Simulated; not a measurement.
# Ce3Pt3Mg3, a composed functional: a self-consistent calculation at fixed positions

Program: an electronic-structure code (development build), plane waves with its own PAW datasets. The cell is a known structure type with other elements put in, at an estimated volume. It was generated, and needn't be a real material.

## Input

Lengths are in Å, energies in eV and positions fractional. Keys for the starting density, mixing and convergence are left out.

```yaml
crystal:
  lattice:
    - [3.79283464, 6.5693788, 0.0]
    - [-3.79283464, 6.5693788, 0.0]
    - [0.0, 0.0, 4.17879666]
  atoms:
    - { symbol: Ce, position: [0.4124, 0.5876, 0.0] }
    - { symbol: Ce, position: [0.5876, 0.0, 0.0] }
    - { symbol: Ce, position: [0.0, 0.4124, 0.0] }
    - { symbol: Pt, position: [0.0, 0.0, 0.0] }
    - { symbol: Mg, position: [0.7571, 0.2429, 0.5] }
    - { symbol: Mg, position: [0.2429, 0.0, 0.5] }
    - { symbol: Mg, position: [0.0, 0.7571, 0.5] }
    - { symbol: Pt, position: [0.3333, 0.3334, 0.5] }
    - { symbol: Pt, position: [0.6667, 0.6666, 0.5] }
kpoints:
  mp_grid: { grid: [3, 3, 4], shift: [0.0, 0.0, 0.0] }
magnetization:
  spin_polarized: false
scf:
  occupations: { method: methfessel_paxton, width: 0.0122 }
  lower_state_search: "off"
hamiltonian:
  pseudopotentials: { kind: paw }
  xc:
    exchange: { pbe: { weight: 1.0, kappa: 0.751, mu: 0.2519 } }
    correlation: { pbe: { weight: 1.0, beta: 0.0379 } }
basis:
  ecutwfc: 420
```

## Result

- Free energy: -63449.6128 eV per cell, -7049.9570 eV per atom (its zero depends on the PAW datasets)
- Energy extrapolated to zero smearing: -63449.6127 eV per cell
- Valence electrons: 120
- k-points at the start of the run: 12
- Spin: not polarised

Electrons near each atom are the smooth valence density's integral over a sphere (radii in Å: Ce 1.40, Pt 1.40, Mg 1.40). The spheres may overlap, only waves up to 11 Å⁻¹ are summed, and the values aren't ionic charges.

| Atom | Electrons |
|---|---|
| Ce 1 | 9.32 |
| Ce 2 | 9.32 |
| Ce 3 | 9.32 |
| Pt 4 | 17.01 |
| Mg 5 | 9.07 |
| Mg 6 | 9.07 |
| Mg 7 | 9.07 |
| Pt 8 | 16.99 |
| Pt 9 | 16.99 |

Long-wave Fourier components of the smooth valence density, as its integral over the cell times exp(-iG·r), in electrons:

| h k l | d, Å | Re | Im |
|---|---|---|---|
| 0 1 0 | 6.569 | 3.18 | 0.00 |
| 1 1 0 | 6.569 | 3.19 | 0.00 |
| 1 0 0 | 6.569 | 3.19 | 0.00 |
| 0 0 1 | 4.179 | -17.1 | 0.00 |
| 1 2 0 | 3.793 | 24.2 | -2.67 |
| 1 -1 0 | 3.793 | 24.2 | -2.67 |
| 2 1 0 | 3.793 | 24.2 | 2.67 |
| 0 1 1 | 3.526 | 12.6 | 0.00 |
| 0 1 -1 | 3.526 | 12.6 | 0.00 |
| 1 0 1 | 3.526 | 12.6 | 0.00 |
| 1 0 -1 | 3.526 | 12.6 | 0.00 |
| 1 1 1 | 3.526 | 12.6 | 0.00 |
| 1 1 -1 | 3.526 | 12.6 | 0.00 |
| 0 2 0 | 3.285 | 2.76 | 0.00 |

This state isn't known to be the ground state.
